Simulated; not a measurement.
# Cu2S2, PBE: a self-consistent calculation at fixed positions

Program: an electronic-structure code (development build), plane waves with its own PAW datasets. The cell is a known structure type with other elements put in, at an estimated volume. It was generated, and needn't be a real material.

## Input

Lengths are in Å, energies in eV and positions fractional. Keys for the starting density, mixing and convergence are left out.

```yaml
crystal:
  lattice:
    - [1.88099045, 3.25796783, 0.0]
    - [-1.88099045, 3.25796783, 0.0]
    - [0.0, 0.0, 6.15587878]
  atoms:
    - { symbol: Cu, position: [0.3333, 0.3334, 0.0], spin: 1, spin_axis: [1.0, 0.0, 0.0] }
    - { symbol: Cu, position: [0.6666, 0.6667, 0.5], spin: 1, spin_axis: [1.0, 0.0, 0.0] }
    - { symbol: S, position: [0.3333, 0.3334, 0.375] }
    - { symbol: S, position: [0.6666, 0.6667, 0.875] }
kpoints:
  mp_grid: { grid: [6, 6, 3], shift: [0.0, 0.0, 0.5] }
magnetization:
  noncollinear: true
  spin_orbit: false
  spin_spiral: { q: [0.0, 0.0, 0.0] }
scf:
  occupations: { method: fermi_dirac }
hamiltonian:
  pseudopotentials: { kind: paw }
  xc: pbe
basis:
  ecutwfc: 420
```

## Result

- Free energy: -15055.1786 eV per cell, -3763.7946 eV per atom (its zero depends on the PAW datasets)
- Energy extrapolated to zero smearing: -15055.1241 eV per cell
- Valence electrons: 50
- k-points at the start of the run: 26
- Spin: spinor wavefunctions, with every site's spin moment under 0.01 μB

Electrons near each atom are the smooth valence density's integral over a sphere (radii in Å: Cu 1.40, S 1.32). The spheres may overlap, only waves up to 11 Å⁻¹ are summed, and the values aren't ionic charges.

| Atom | Electrons |
|---|---|
| Cu 1 | 18.71 |
| Cu 2 | 18.71 |
| S 3 | 5.35 |
| S 4 | 5.35 |

Long-wave Fourier components of the smooth valence density, as its integral over the cell times exp(-iG·r), in electrons:

| h k l | d, Å | Re | Im |
|---|---|---|---|
| 0 1 0 | 3.258 | -18.0 | 0.01 |
| 1 0 0 | 3.258 | -18.0 | -0.01 |
| 1 1 0 | 3.258 | -17.9 | 0.00 |
| 0 0 2 | 3.078 | 29.3 | 5.39 |
| 0 1 1 | 2.880 | -2.94 | -21.7 |
| 0 1 -1 | 2.880 | 2.93 | -21.7 |
| 1 0 1 | 2.880 | -2.93 | -21.7 |
| 1 0 -1 | 2.880 | 2.94 | -21.7 |
| 1 1 1 | 2.880 | 2.94 | 21.7 |
| 1 1 -1 | 2.880 | -2.94 | 21.7 |
| 0 1 2 | 2.237 | -12.3 | -1.25 |
| 0 1 -2 | 2.237 | -12.3 | 1.25 |
| 1 0 2 | 2.237 | -12.3 | -1.25 |
| 1 0 -2 | 2.237 | -12.3 | 1.25 |

This state isn't known to be the ground state.
